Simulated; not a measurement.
# LuS2Cs, a composed functional: a self-consistent calculation at fixed positions

Program: an electronic-structure code (development build), plane waves with its own PAW datasets. The cell is a known structure type with other elements put in, at an estimated volume. It was generated, and needn't be a real material.

## Input

Lengths are in Å, energies in eV and positions fractional. Keys for the starting density, mixing and convergence are left out.

```yaml
crystal:
  lattice:
    - [1.994911, 3.455279, 0.0]
    - [-1.994911, 3.455279, 0.0]
    - [0.0, -2.30352, 7.610422]
  atoms:
    - { symbol: Lu, position: [0.5, 0.5, 0.5] }
    - { symbol: S, position: [0.2303, 0.2303, 0.6909] }
    - { symbol: S, position: [0.7697, 0.7697, 0.3091] }
    - { symbol: Cs, position: [0.0, 0.0, 0.0] }
kpoints:
  mp_grid: { grid: [3, 3, 1], shift: [0, 0, 0] }
magnetization:
  spin_polarized: false
scf:
  occupations: { method: cold, width: 0.1263 }
hamiltonian:
  pseudopotentials: { kind: paw }
  xc:
    exchange: hjs_pbesol
    correlation: pbesol
    exx: { coeff: 0.171, omega: 0.161 }
basis:
  ecutwfc: 420
```

## Result

The hybrid ran on the mesh above. Its free energy and density were then corrected to a 5×5×3 mesh, by adding the change that a PBEsol run showed between the two meshes.

- Free energy: -22022.7601 eV per cell, -5505.6900 eV per atom (its zero depends on the PAW datasets)
- Valence electrons: 46
- k-points at the start of the run: 4
- Spin: not polarised

Electrons near each atom are the smooth valence density's integral over a sphere (radii in Å: Lu 1.40, S 1.32, Cs 1.40). The spheres may overlap, only waves up to 11 Å⁻¹ are summed, and the values aren't ionic charges.

| Atom | Electrons |
|---|---|
| Lu 1 | 22.79 |
| S 2 | 5.42 |
| S 3 | 5.42 |
| Cs 4 | 6.74 |

Long-wave Fourier components of the smooth valence density, as its integral over the cell times exp(-iG·r), in electrons:

| h k l | d, Å | Re | Im |
|---|---|---|---|
| 0 0 1 | 7.610 | -19.7 | 0.00 |
| 0 0 2 | 3.805 | 18.1 | 0.00 |
| 1 1 -1 | 3.416 | -13.7 | 0.00 |
| 0 1 0 | 3.416 | -13.7 | 0.00 |
| 1 0 0 | 3.416 | -13.7 | 0.00 |
| 1 1 0 | 3.307 | 15.5 | 0.00 |
| 0 1 -1 | 3.307 | 15.5 | 0.00 |
| 1 0 -1 | 3.307 | 15.5 | 0.00 |
| 1 1 -2 | 2.956 | 24.6 | 0.00 |
| 0 1 1 | 2.956 | 24.6 | 0.00 |
| 1 0 1 | 2.956 | 24.6 | 0.00 |
| 0 1 -2 | 2.755 | -11.2 | 0.00 |
| 1 1 1 | 2.755 | -11.2 | 0.00 |
| 1 0 -2 | 2.755 | -11.2 | 0.00 |

This state isn't known to be the ground state.
